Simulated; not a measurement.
# SnH6K2O6, r2SCAN: a self-consistent calculation at fixed positions

Program: an electronic-structure code (development build), plane waves with its own PAW datasets. The cell is strained, with displaced atoms. It was generated, and needn't be a real material.

## Input

Lengths are in Å, energies in eV and positions fractional. Keys for the starting density, mixing and convergence are left out.

```yaml
crystal:
  lattice:
    - [3.257662, 1.920806, 4.235766]
    - [-3.218192, 1.941043, 4.196595]
    - [0.037261, -3.735275, 4.160217]
  atoms:
    - { symbol: Sn, position: [0.999447, 0.002023, 0.012017] }
    - { symbol: H, position: [0.23658, 0.354967, 0.800892] }
    - { symbol: H, position: [0.809702, 0.242722, 0.351778] }
    - { symbol: H, position: [0.358707, 0.798663, 0.236435] }
    - { symbol: H, position: [0.763685, 0.647514, 0.194064] }
    - { symbol: H, position: [0.202743, 0.767847, 0.630407] }
    - { symbol: H, position: [0.643268, 0.203142, 0.762565] }
    - { symbol: K, position: [0.280768, 0.30189, 0.284322] }
    - { symbol: K, position: [0.702724, 0.717432, 0.718482] }
    - { symbol: O, position: [0.29596, 0.1753, 0.787068] }
    - { symbol: O, position: [0.795984, 0.290264, 0.172466] }
    - { symbol: O, position: [0.171321, 0.804433, 0.28962] }
    - { symbol: O, position: [0.68882, 0.826022, 0.209452] }
    - { symbol: O, position: [0.208025, 0.701767, 0.816493] }
    - { symbol: O, position: [0.819117, 0.207998, 0.689151] }
kpoints:
  mp_grid: { grid: [4, 4, 4], shift: [0.0, 0.0, 0.0] }
magnetization:
  spin_polarized: false
scf:
  occupations: { method: tetrahedron }
  lower_state_search: "off"
hamiltonian:
  pseudopotentials: { kind: paw }
  xc: r2scan
basis:
  ecutwfc: 500
```

## Result

- Free energy: -12636.4892 eV per cell, -842.4326 eV per atom (its zero depends on the PAW datasets)
- Valence electrons: 74
- k-points at the start of the run: 36
- Spin: not polarised

Electrons near each atom are the smooth valence density's integral over a sphere (radii in Å: Sn 1.40, H 0.66, K 1.40, O 0.95). The spheres may overlap, only waves up to 11 Å⁻¹ are summed, and the values aren't ionic charges.

| Atom | Electrons |
|---|---|
| Sn 1 | 12.86 |
| H 2 | 1.06 |
| H 3 | 1.05 |
| H 4 | 0.98 |
| H 5 | 1.07 |
| H 6 | 1.00 |
| H 7 | 1.11 |
| K 8 | 7.86 |
| K 9 | 7.86 |
| O 10 | 5.89 |
| O 11 | 5.95 |
| O 12 | 5.93 |
| O 13 | 5.88 |
| O 14 | 5.86 |
| O 15 | 5.88 |

Long-wave Fourier components of the smooth valence density, as its integral over the cell times exp(-iG·r), in electrons:

| h k l | d, Å | Re | Im |
|---|---|---|---|
| 1 0 0 | 5.161 | 11.7 | -0.20 |
| 0 1 0 | 5.144 | 12.4 | -0.16 |
| 0 0 1 | 5.128 | 11.9 | -0.78 |
| 1 1 0 | 4.253 | 8.73 | -0.53 |
| 1 0 1 | 4.201 | 8.19 | -1.46 |
| 1 1 1 | 4.197 | 11.4 | -1.17 |
| 0 1 1 | 4.145 | 8.04 | -0.41 |
| 0 1 -1 | 3.272 | 8.52 | 0.99 |
| 1 0 -1 | 3.253 | 8.29 | 1.15 |
| 1 -1 0 | 3.238 | 8.25 | 1.59 |
| 1 1 -1 | 2.776 | 5.49 | 0.56 |
| 2 1 1 | 2.769 | 4.39 | -1.73 |
| 1 -1 1 | 2.751 | 6.45 | -0.60 |
| 1 2 1 | 2.747 | 3.88 | -1.95 |

This state isn't known to be the ground state.
